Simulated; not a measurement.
# Sc2OsBr6, LDA with spin-orbit coupling: a self-consistent calculation at fixed positions

Program: an electronic-structure code (development build), plane waves with its own PAW datasets. The cell is a known structure type with other elements put in, then strained and with its atoms displaced. It was generated, and needn't be a real material.

## Input

Lengths are in Å, energies in eV and positions fractional. Keys for the starting density, mixing and convergence are left out.

```yaml
crystal:
  lattice:
    - [0.161457, 4.87818, 4.901007]
    - [4.798568, 0.08452, 4.977944]
    - [4.803351, 4.959899, 0.079738]
  atoms:
    - { symbol: Sc, position: [0.258211, 0.246795, 0.232506] }
    - { symbol: Sc, position: [0.75371, 0.776208, 0.72369] }
    - { symbol: Os, position: [0.00664, 0.003724, 0.00996] }
    - { symbol: Br, position: [0.745027, 0.244116, 0.259352] }
    - { symbol: Br, position: [0.230364, 0.771246, 0.248992] }
    - { symbol: Br, position: [0.241328, 0.775396, 0.75377] }
    - { symbol: Br, position: [0.717229, 0.253019, 0.77075] }
    - { symbol: Br, position: [0.251417, 0.252727, 0.766283] }
    - { symbol: Br, position: [0.759517, 0.772653, 0.245378] }
kpoints:
  mp_grid: { grid: [4, 3, 3], shift: [0.5, 0.5, 0.0] }
magnetization:
  noncollinear: true
  spin_orbit: true
scf:
  occupations: { method: fermi_dirac }
hamiltonian:
  pseudopotentials: { kind: paw_fr }
  xc: lda
basis:
  ecutwfc: 420
```

## Result

- Free energy: -31492.3028 eV per cell, -3499.1448 eV per atom (its zero depends on the PAW datasets)
- Energy extrapolated to zero smearing: -31492.1060 eV per cell
- Valence electrons: 80
- k-points at the start of the run: 18
- Spin: spinor wavefunctions, with every site's spin moment under 0.01 μB

Electrons near each atom are the smooth valence density's integral over a sphere (radii in Å: Sc 1.40, Os 1.40, Br 1.40). The spheres may overlap, only waves up to 11 Å⁻¹ are summed, and the values aren't ionic charges.

| Atom | Electrons |
|---|---|
| Sc 1 | 9.19 |
| Sc 2 | 9.18 |
| Os 3 | 15.55 |
| Br 4 | 6.27 |
| Br 5 | 6.31 |
| Br 6 | 6.29 |
| Br 7 | 6.10 |
| Br 8 | 6.17 |
| Br 9 | 6.23 |

Long-wave Fourier components of the smooth valence density, as its integral over the cell times exp(-iG·r), in electrons:

| h k l | d, Å | Re | Im |
|---|---|---|---|
| 1 1 1 | 5.704 | 13.1 | -1.82 |
| 0 0 1 | 5.579 | 14.1 | -0.95 |
| 0 1 0 | 5.571 | 17.4 | -0.61 |
| 1 0 0 | 5.452 | 13.0 | -0.60 |
| 1 1 0 | 4.898 | 6.09 | 2.88 |
| 1 0 1 | 4.875 | 6.03 | -4.76 |
| 0 1 1 | 4.716 | 5.70 | -3.69 |
| 0 1 -1 | 3.455 | 16.7 | -2.28 |
| 2 1 1 | 3.454 | 17.1 | -2.10 |
| 1 2 1 | 3.454 | 17.0 | -0.04 |
| 1 1 2 | 3.450 | 16.5 | 0.05 |
| 1 0 -1 | 3.343 | 16.3 | -1.32 |
| 1 -1 0 | 3.332 | 16.9 | -1.79 |
| 2 2 1 | 2.979 | 10.2 | -1.84 |

A later search on this cell and these settings reached a lower state, so the state above isn't the ground state.
